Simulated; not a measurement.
# CdP2, PBE: a self-consistent calculation at fixed positions

Program: an electronic-structure code (development build), plane waves with its own PAW datasets. The cell is a known structure type with other elements put in, at an estimated volume. It was generated, and needn't be a real material.

## Input

Lengths are in Å, energies in eV and positions fractional. Keys for the starting density, mixing and convergence are left out.

```yaml
crystal:
  lattice:
    - [0.0, 2.974699, 2.974699]
    - [2.974699, 0.0, 2.974699]
    - [2.974699, 2.974699, 0.0]
  atoms:
    - { symbol: Cd, position: [0.0, 0.0, 0.0] }
    - { symbol: P, position: [0.25, 0.25, 0.25] }
    - { symbol: P, position: [0.75, 0.75, 0.75] }
kpoints:
  mp_grid: { grid: [5, 5, 5], shift: [0.0, 0.0, 0.0] }
magnetization:
  spin_polarized: false
scf:
  occupations: { method: fermi_dirac, width: 0.0159 }
  lower_state_search: "off"
hamiltonian:
  pseudopotentials: { kind: paw }
  xc: pbe
basis:
  ecutwfc: 420
```

## Result

- Free energy: -9763.3607 eV per cell, -3254.4536 eV per atom (its zero depends on the PAW datasets)
- Energy extrapolated to zero smearing: -9763.3602 eV per cell
- Valence electrons: 30
- k-points at the start of the run: 10
- Spin: not polarised

Electrons near each atom are the smooth valence density's integral over a sphere (radii in Å: Cd 1.40, P 1.39). The spheres may overlap, only waves up to 11 Å⁻¹ are summed, and the values aren't ionic charges.

| Atom | Electrons |
|---|---|
| Cd 1 | 19.16 |
| P 2 | 4.42 |
| P 3 | 4.42 |

Long-wave Fourier components of the smooth valence density, as its integral over the cell times exp(-iG·r), in electrons:

| h k l | d, Å | Re | Im |
|---|---|---|---|
| 0 0 1 | 3.435 | 14.6 | 0.00 |
| 0 1 0 | 3.435 | 14.6 | 0.00 |
| 1 0 0 | 3.435 | 14.6 | 0.00 |
| 1 1 1 | 3.435 | 14.6 | 0.00 |
| 0 1 1 | 2.975 | 9.93 | 0.00 |
| 1 0 1 | 2.975 | 9.93 | 0.00 |
| 1 1 0 | 2.975 | 9.93 | 0.00 |
| 0 1 -1 | 2.103 | 10.7 | 0.00 |
| 1 0 -1 | 2.103 | 10.7 | 0.00 |
| 1 1 2 | 2.103 | 10.7 | 0.00 |
| 1 2 1 | 2.103 | 10.7 | 0.00 |
| 1 -1 0 | 2.103 | 10.7 | 0.00 |
| 2 1 1 | 2.103 | 10.7 | 0.00 |
| 0 1 2 | 1.794 | 7.90 | 0.00 |

This state isn't known to be the ground state.
